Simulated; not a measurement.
# Cd2N2Ni2, HSE06: a self-consistent calculation at fixed positions

Program: an electronic-structure code (development build), plane waves with its own PAW datasets. The cell is a known structure type with other elements put in, then strained and with its atoms displaced. It was generated, and needn't be a real material.

## Input

Lengths are in Å, energies in eV and positions fractional. Keys for the starting density, mixing and convergence are left out.

```yaml
crystal:
  lattice:
    - [3.271838, 0.046819, 0.006292]
    - [0.046819, 3.236434, 0.061555]
    - [0.014517, 0.142023, 7.401743]
  atoms:
    - { symbol: Cd, position: [0.995656, 0.48246, 0.660081] }
    - { symbol: Cd, position: [0.483539, 0.978249, 0.333722] }
    - { symbol: "N", position: [0.991176, 0.99928, 0.996063] }
    - { symbol: "N", position: [0.498673, 0.46655, 0.996698] }
    - { symbol: Ni, position: [0.994993, 0.482407, 0.133691], spin: 2.0 }
    - { symbol: Ni, position: [0.493942, 0.998121, 0.889189], spin: 2.0 }
kpoints:
  mp_grid: { grid: [6, 6, 3], shift: [0, 0, 0] }
magnetization:
  spin_polarized: true
scf:
  occupations: { method: cold, width: 0.022 }
hamiltonian:
  pseudopotentials: { kind: paw }
  xc: hse06
basis:
  ecutwfc: 420
```

## Result

- Free energy: -28954.2307 eV per cell, -4825.7051 eV per atom (its zero depends on the PAW datasets)
- Energy extrapolated to zero smearing: -28954.2307 eV per cell
- Valence electrons: 86
- k-points at the start of the run: 56
- Spin: collinear
- Total spin moment of the cell: about 0.9 μB

Electrons near each atom are the smooth valence density's integral over a sphere (radii in Å: Cd 1.40, N 1.02, Ni 1.38). The spheres may overlap, only waves up to 11 Å⁻¹ are summed, and the values aren't ionic charges. The spin moments are the program's own, from other spheres that don't overlap.

| Atom | Electrons | Spin moment, μB |
|---|---|---|
| Cd 1 | 18.64 | 0.01 |
| Cd 2 | 18.70 | 0.00 |
| N 3 | 4.99 | 0.02 |
| N 4 | 5.00 | -0.09 |
| Ni 5 | 18.55 | 0.81 |
| Ni 6 | 19.29 | 0.16 |

Long-wave Fourier components of the smooth valence density, as its integral over the cell times exp(-iG·r), in electrons:

| h k l | d, Å | Re | Im |
|---|---|---|---|
| 0 0 1 | 7.398 | 14.6 | -1.92 |
| 0 0 2 | 3.699 | -5.29 | -0.34 |
| 1 0 0 | 3.271 | 0.05 | -1.02 |
| 0 1 0 | 3.234 | 0.11 | -1.74 |
| 0 1 1 | 3.005 | 3.60 | -5.68 |
| 1 0 1 | 2.995 | -2.71 | 4.60 |
| 1 0 -1 | 2.988 | -0.98 | -3.50 |
| 0 1 -1 | 2.922 | 0.34 | 2.16 |
| 0 1 2 | 2.482 | -1.21 | 44.0 |
| 0 0 3 | 2.466 | 12.6 | 5.19 |
| 1 0 2 | 2.454 | -0.58 | -43.9 |
| 1 0 -2 | 2.446 | -4.85 | 44.7 |
| 0 1 -2 | 2.390 | 6.57 | -43.9 |
| 1 1 0 | 2.333 | -39.8 | -5.63 |

This state isn't known to be the ground state.
